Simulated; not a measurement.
# MnO6MoTb2, r2SCAN: a self-consistent calculation at fixed positions

Program: an electronic-structure code (development build), plane waves with its own PAW datasets. The cell is a known structure type with other elements put in, then strained and with its atoms displaced. It was generated, and needn't be a real material.

## Input

Lengths are in Å, energies in eV and positions fractional. Keys for the starting density, mixing and convergence are left out.

```yaml
crystal:
  lattice:
    - [0.085217, 3.973421, 4.15231]
    - [4.068378, 0.013995, 4.223532]
    - [4.004904, 3.98117, 0.077469]
  atoms:
    - { symbol: Mn, position: [0.958686, 0.041121, 0.005632] }
    - { symbol: O, position: [0.731567, 0.24834, 0.259053] }
    - { symbol: O, position: [0.254863, 0.736176, 0.283901] }
    - { symbol: O, position: [0.27755, 0.735911, 0.738578] }
    - { symbol: O, position: [0.741562, 0.267481, 0.738556] }
    - { symbol: O, position: [0.253488, 0.256766, 0.745588] }
    - { symbol: O, position: [0.770945, 0.708316, 0.259521] }
    - { symbol: Mo, position: [0.50029, 0.50924, 0.508631] }
    - { symbol: Tb, position: [0.256601, 0.240524, 0.250347] }
    - { symbol: Tb, position: [0.744281, 0.764375, 0.739481] }
kpoints:
  mp_grid: { grid: [4, 4, 4], shift: [0.5, 0.0, 0.5] }
magnetization:
  spin_polarized: false
scf:
  occupations: { method: fermi_dirac, width: 0.1448 }
  lower_state_search: standard
hamiltonian:
  pseudopotentials: { kind: paw }
  xc: r2scan
basis:
  ecutwfc: 500
```

## Result

- Free energy: -32193.5758 eV per cell, -3219.3576 eV per atom (its zero depends on the PAW datasets)
- Energy extrapolated to zero smearing: -32193.1764 eV per cell
- Valence electrons: 103
- k-points at the start of the run: 32
- Spin: not polarised

Electrons near each atom are the smooth valence density's integral over a sphere (radii in Å: Mn 1.40, O 0.95, Mo 1.40, Tb 1.40). The spheres may overlap, only waves up to 11 Å⁻¹ are summed, and the values aren't ionic charges.

| Atom | Electrons |
|---|---|
| Mn 1 | 14.89 |
| O 2 | 5.75 |
| O 3 | 5.74 |
| O 4 | 5.77 |
| O 5 | 5.79 |
| O 6 | 5.67 |
| O 7 | 5.71 |
| Mo 8 | 13.83 |
| Tb 9 | 16.62 |
| Tb 10 | 16.61 |

Long-wave Fourier components of the smooth valence density, as its integral over the cell times exp(-iG·r), in electrons:

| h k l | d, Å | Re | Im |
|---|---|---|---|
| 1 1 1 | 4.726 | 1.08 | 0.76 |
| 0 1 0 | 4.704 | 0.85 | -2.88 |
| 0 0 1 | 4.610 | -1.53 | 0.17 |
| 1 0 0 | 4.597 | -0.80 | 3.21 |
| 1 1 0 | 4.147 | 4.03 | -0.18 |
| 0 1 1 | 3.992 | 3.49 | -5.46 |
| 1 0 1 | 3.970 | 3.97 | 0.73 |
| 1 2 1 | 2.930 | 31.1 | -6.82 |
| 2 1 1 | 2.870 | 30.6 | 2.74 |
| 0 1 -1 | 2.866 | 31.0 | -4.58 |
| 1 0 -1 | 2.825 | 30.3 | 4.08 |
| 1 1 2 | 2.823 | 30.8 | 0.03 |
| 1 -1 0 | 2.808 | 28.9 | 4.52 |
| 2 2 1 | 2.510 | 6.01 | 0.93 |

This state isn't known to be the ground state.
